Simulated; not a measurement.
# S4SbInCd, r2SCAN: a self-consistent calculation at fixed positions

Program: an electronic-structure code (development build), plane waves with its own PAW datasets. The cell is a known structure type with other elements put in, at an estimated volume. It was generated, and needn't be a real material.

## Input

Lengths are in Å, energies in eV and positions fractional. Keys for the starting density, mixing and convergence are left out.

```yaml
crystal:
  lattice:
    - [4.055553, 0.0, 0.0]
    - [-2.027777, 3.512213, 0.0]
    - [0.0, 0.0, 13.181843]
  atoms:
    - { symbol: S, position: [0.0, 0.0, 0.342] }
    - { symbol: S, position: [0.3333, 0.6667, 0.102] }
    - { symbol: Sb, position: [0.3333, 0.6667, 0.286] }
    - { symbol: In, position: [0.3333, 0.6667, 0.804] }
    - { symbol: Cd, position: [0.0, 0.0, 0.537] }
    - { symbol: S, position: [0.6667, 0.3333, 0.923] }
    - { symbol: S, position: [0.3333, 0.6667, 0.611] }
kpoints:
  mp_grid: { grid: [5, 5, 2], shift: [0.0, 0.0, 0.0] }
magnetization:
  spin_polarized: false
scf:
  occupations: { method: fermi_dirac, width: 0.0634 }
  lower_state_search: "off"
hamiltonian:
  pseudopotentials: { kind: paw }
  xc: r2scan
basis:
  ecutwfc: 500
```

## Result

- Free energy: -24002.2883 eV per cell, -3428.8983 eV per atom (its zero depends on the PAW datasets)
- Energy extrapolated to zero smearing: -24002.2659 eV per cell
- Valence electrons: 72
- k-points at the start of the run: 18
- Spin: not polarised

Electrons near each atom are the smooth valence density's integral over a sphere (radii in Å: S 1.32, Sb 1.40, In 1.40, Cd 1.40). The spheres may overlap, only waves up to 11 Å⁻¹ are summed, and the values aren't ionic charges.

| Atom | Electrons |
|---|---|
| S 1 | 5.55 |
| S 2 | 5.08 |
| Sb 3 | 13.21 |
| In 4 | 11.24 |
| Cd 5 | 18.74 |
| S 6 | 4.99 |
| S 7 | 5.39 |

Long-wave Fourier components of the smooth valence density, as its integral over the cell times exp(-iG·r), in electrons:

| h k l | d, Å | Re | Im |
|---|---|---|---|
| 0 0 1 | 13.182 | -15.7 | 0.26 |
| 0 0 2 | 6.591 | -1.05 | 3.44 |
| 0 0 3 | 4.394 | -8.64 | 17.0 |
| 0 1 0 | 3.512 | 3.96 | 18.8 |
| 1 0 0 | 3.512 | 3.96 | -18.8 |
| 1 -1 0 | 3.512 | 3.94 | 18.8 |
| 0 1 1 | 3.394 | -14.9 | -1.25 |
| 0 1 -1 | 3.394 | -20.0 | -2.54 |
| 1 0 1 | 3.394 | -20.0 | 2.54 |
| 1 0 -1 | 3.394 | -14.9 | 1.25 |
| 1 -1 1 | 3.394 | -14.9 | -1.25 |
| 1 -1 -1 | 3.394 | -20.0 | -2.54 |
| 0 0 4 | 3.296 | 6.97 | -29.0 |
| 0 1 2 | 3.100 | 15.9 | -19.0 |

This state isn't known to be the ground state.
